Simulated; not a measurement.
# Bi2, r2SCAN: a self-consistent calculation at fixed positions

Program: an electronic-structure code (development build), plane waves with its own PAW datasets. The cell is a known structure type with other elements put in, at an estimated volume. It was generated, and needn't be a real material.

## Input

Lengths are in Å, energies in eV and positions fractional. Keys for the starting density, mixing and convergence are left out.

```yaml
crystal:
  lattice:
    - [3.344997, 0.0, 0.0]
    - [-1.672498, 2.896856, 0.0]
    - [0.0, 0.0, 5.350885]
  atoms:
    - { symbol: Bi, position: [0.3333, 0.6667, 0.25] }
    - { symbol: Bi, position: [0.6666, 0.3333, 0.75] }
kpoints:
  mp_grid: { grid: [6, 6, 4], shift: [0.0, 0.0, 0.5] }
magnetization:
  spin_polarized: false
scf:
  occupations: { method: fermi_dirac }
  lower_state_search: "off"
hamiltonian:
  pseudopotentials: { kind: paw }
  xc: r2scan
basis:
  ecutwfc: 500
```

## Result

- Free energy: -24821.2644 eV per cell, -12410.6322 eV per atom (its zero depends on the PAW datasets)
- Energy extrapolated to zero smearing: -24821.2506 eV per cell
- Valence electrons: 30
- k-points at the start of the run: 26
- Spin: not polarised

Electrons near each atom are the smooth valence density's integral over a sphere (radii in Å: Bi 1.40). The spheres may overlap, only waves up to 11 Å⁻¹ are summed, and the values aren't ionic charges.

| Atom | Electrons |
|---|---|
| Bi 1 | 12.87 |
| Bi 2 | 12.87 |

Long-wave Fourier components of the smooth valence density, as its integral over the cell times exp(-iG·r), in electrons:

| h k l | d, Å | Re | Im |
|---|---|---|---|
| 0 1 0 | 2.897 | -7.55 | 0.00 |
| 1 0 0 | 2.897 | -7.56 | 0.00 |
| 1 -1 0 | 2.897 | -7.56 | 0.00 |
| 0 0 2 | 2.675 | -13.8 | 0.00 |
| 0 1 1 | 2.547 | 11.2 | 0.00 |
| 0 1 -1 | 2.547 | -11.2 | 0.00 |
| 1 0 1 | 2.547 | -11.2 | 0.00 |
| 1 0 -1 | 2.547 | 11.2 | 0.00 |
| 1 -1 1 | 2.547 | 11.2 | 0.00 |
| 1 -1 -1 | 2.547 | -11.2 | 0.00 |
| 0 1 2 | 1.965 | 4.20 | 0.00 |
| 0 1 -2 | 1.965 | 4.20 | 0.00 |
| 1 0 2 | 1.965 | 4.20 | 0.00 |
| 1 0 -2 | 1.965 | 4.20 | 0.00 |

This state isn't known to be the ground state.
